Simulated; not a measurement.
# Y8O8Pt4Al, r2SCAN: a self-consistent calculation at fixed positions

Program: an electronic-structure code (development build), plane waves with its own PAW datasets. The cell is a crystal's, with a point defect. It was generated, and needn't be a real material.

## Input

Lengths are in Å, energies in eV and positions fractional. Keys for the starting density, mixing and convergence are left out.

```yaml
crystal:
  lattice:
    - [0.021964, 6.809499, 0.15819]
    - [7.495749, -1.556588, 5.006314]
    - [2.545634, 1.588876, -5.06331]
  atoms:
    - { symbol: "Y", position: [0.182647, 0.165507, 0.518367] }
    - { symbol: "Y", position: [0.154317, 0.676959, 0.009357] }
    - { symbol: "Y", position: [0.669807, 0.152625, 0.526403] }
    - { symbol: "Y", position: [0.688485, 0.676058, 0.016378] }
    - { symbol: "Y", position: [0.323734, 0.353971, 0.001538] }
    - { symbol: "Y", position: [0.322421, 0.840053, 0.527418] }
    - { symbol: "Y", position: [0.79249, 0.337554, 0.008648] }
    - { symbol: "Y", position: [0.882901, 0.847085, 0.500854] }
    - { symbol: O, position: [0.164437, 0.400054, 0.689999] }
    - { symbol: O, position: [0.180243, 0.950724, 0.203625] }
    - { symbol: O, position: [0.67714, 0.454134, 0.689541] }
    - { symbol: O, position: [0.68093, 0.941579, 0.217373] }
    - { symbol: O, position: [0.305191, 0.063491, 0.776389] }
    - { symbol: O, position: [0.271716, 0.593365, 0.295695] }
    - { symbol: O, position: [0.821254, 0.053517, 0.768005] }
    - { symbol: O, position: [0.791996, 0.554356, 0.244805] }
    - { symbol: Pt, position: [0.022563, 0.979138, 0.009978] }
    - { symbol: Pt, position: [0.991057, 0.523147, 0.531126] }
    - { symbol: Pt, position: [0.496598, 0.010723, 0.014525] }
    - { symbol: Pt, position: [0.492029, 0.489758, 0.492787] }
    - { symbol: Al, position: [0.529888, 0.747464, 0.728926] }
kpoints:
  mp_grid: { grid: [3, 2, 3], shift: [0.0, 0.5, 0.0] }
magnetization:
  spin_polarized: false
scf:
  occupations: { method: cold, width: 0.022 }
  lower_state_search: "off"
hamiltonian:
  pseudopotentials: { kind: paw }
  xc: r2scan
total_charge: -1
basis:
  ecutwfc: 500
```

## Result

- Free energy: -86102.5083 eV per cell, -4100.1194 eV per atom (its zero depends on the PAW datasets)
- Energy extrapolated to zero smearing: -86102.5086 eV per cell
- Valence electrons: 212
- k-points at the start of the run: 9
- Spin: not polarised

Electrons near each atom are the smooth valence density's integral over a sphere (radii in Å: Y 1.40, O 0.95, Pt 1.40, Al 1.40). The spheres may overlap, only waves up to 11 Å⁻¹ are summed, and the values aren't ionic charges.

| Atom | Electrons |
|---|---|
| Y 1 | 9.00 |
| Y 2 | 9.03 |
| Y 3 | 8.89 |
| Y 4 | 9.13 |
| Y 5 | 8.84 |
| Y 6 | 9.18 |
| Y 7 | 8.92 |
| Y 8 | 9.12 |
| O 9 | 5.64 |
| O 10 | 5.82 |
| O 11 | 5.66 |
| O 12 | 5.61 |
| O 13 | 5.68 |
| O 14 | 5.64 |
| O 15 | 5.64 |
| O 16 | 5.68 |
| Pt 17 | 17.32 |
| Pt 18 | 16.97 |
| Pt 19 | 16.97 |
| Pt 20 | 17.05 |
| Al 21 | 2.93 |

Long-wave Fourier components of the smooth valence density, as its integral over the cell times exp(-iG·r), in electrons:

| h k l | d, Å | Re | Im |
|---|---|---|---|
| 0 1 0 | 8.961 | 2.84 | 6.19 |
| 1 0 0 | 6.546 | 1.39 | -3.03 |
| 0 0 1 | 5.649 | -1.12 | 3.72 |
| 1 -1 0 | 5.614 | 0.98 | -12.8 |
| 0 1 -1 | 5.084 | 18.6 | 2.97 |
| 1 1 0 | 5.009 | 1.36 | 3.40 |
| 1 0 1 | 4.872 | -0.04 | 3.47 |
| 1 -1 1 | 4.693 | -2.71 | -5.10 |
| 0 1 1 | 4.523 | 48.0 | 0.98 |
| 0 2 0 | 4.481 | 55.3 | 0.86 |
| 1 1 1 | 3.961 | 0.62 | -6.09 |
| 1 -2 0 | 3.922 | -2.74 | 1.55 |
| 1 0 -1 | 3.857 | -2.22 | -0.26 |
| 0 2 -1 | 3.754 | -0.65 | 6.46 |

This state isn't known to be the ground state.
